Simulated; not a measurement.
# As4Co2Ta2, PBE: a self-consistent calculation at fixed positions

Program: an electronic-structure code (development build), plane waves with its own PAW datasets. The cell is a known structure type with other elements put in, then strained and with its atoms displaced. It was generated, and needn't be a real material.

## Input

Lengths are in Å, energies in eV and positions fractional. Keys for the starting density, mixing and convergence are left out.

```yaml
crystal:
  lattice:
    - [3.850094, -0.012271, 0.025894]
    - [-0.012271, 3.906351, 0.00887]
    - [0.059802, 0.020484, 8.779344]
  atoms:
    - { symbol: As, position: [0.768244, 0.259989, 0.994111] }
    - { symbol: As, position: [0.239687, 0.760884, 0.995824] }
    - { symbol: As, position: [0.228957, 0.263936, 0.654879] }
    - { symbol: As, position: [0.781484, 0.751294, 0.340237] }
    - { symbol: Co, position: [0.732581, 0.248894, 0.507066] }
    - { symbol: Co, position: [0.275907, 0.767491, 0.497356] }
    - { symbol: Ta, position: [0.229593, 0.248883, 0.2422] }
    - { symbol: Ta, position: [0.787083, 0.720056, 0.747895] }
kpoints:
  mp_grid: { grid: [5, 5, 2], shift: [0.5, 0.0, 0.0] }
magnetization:
  spin_polarized: false
scf:
  occupations: { method: fermi_dirac }
  lower_state_search: "off"
hamiltonian:
  pseudopotentials: { kind: paw }
  xc: pbe
basis:
  ecutwfc: 420
```

## Result

- Free energy: -49542.2769 eV per cell, -6192.7846 eV per atom (its zero depends on the PAW datasets)
- Energy extrapolated to zero smearing: -49542.1704 eV per cell
- Valence electrons: 120
- k-points at the start of the run: 26
- Spin: not polarised

Electrons near each atom are the smooth valence density's integral over a sphere (radii in Å: As 1.40, Co 1.39, Ta 1.40). The spheres may overlap, only waves up to 11 Å⁻¹ are summed, and the values aren't ionic charges.

| Atom | Electrons |
|---|---|
| As 1 | 14.09 |
| As 2 | 14.09 |
| As 3 | 14.51 |
| As 4 | 14.41 |
| Co 5 | 17.09 |
| Co 6 | 17.07 |
| Ta 7 | 10.95 |
| Ta 8 | 11.00 |

Long-wave Fourier components of the smooth valence density, as its integral over the cell times exp(-iG·r), in electrons:

| h k l | d, Å | Re | Im |
|---|---|---|---|
| 0 0 1 | 8.779 | -19.5 | 1.13 |
| 0 0 2 | 4.389 | 25.7 | -0.73 |
| 0 1 0 | 3.906 | -0.75 | -0.19 |
| 1 0 0 | 3.850 | 5.09 | -0.22 |
| 0 1 1 | 3.575 | 3.05 | -2.62 |
| 0 1 -1 | 3.563 | -5.10 | 2.31 |
| 1 0 1 | 3.543 | 5.82 | -0.06 |
| 1 0 -1 | 3.508 | 1.53 | -0.47 |
| 0 0 3 | 2.926 | 13.5 | 3.75 |
| 0 1 2 | 2.925 | -16.9 | 0.42 |
| 1 0 2 | 2.914 | -22.2 | 0.16 |
| 0 1 -2 | 2.911 | 22.7 | -1.45 |
| 1 0 -2 | 2.875 | 11.6 | -1.01 |
| 1 -1 0 | 2.751 | -13.3 | -2.80 |

This state isn't known to be the ground state.
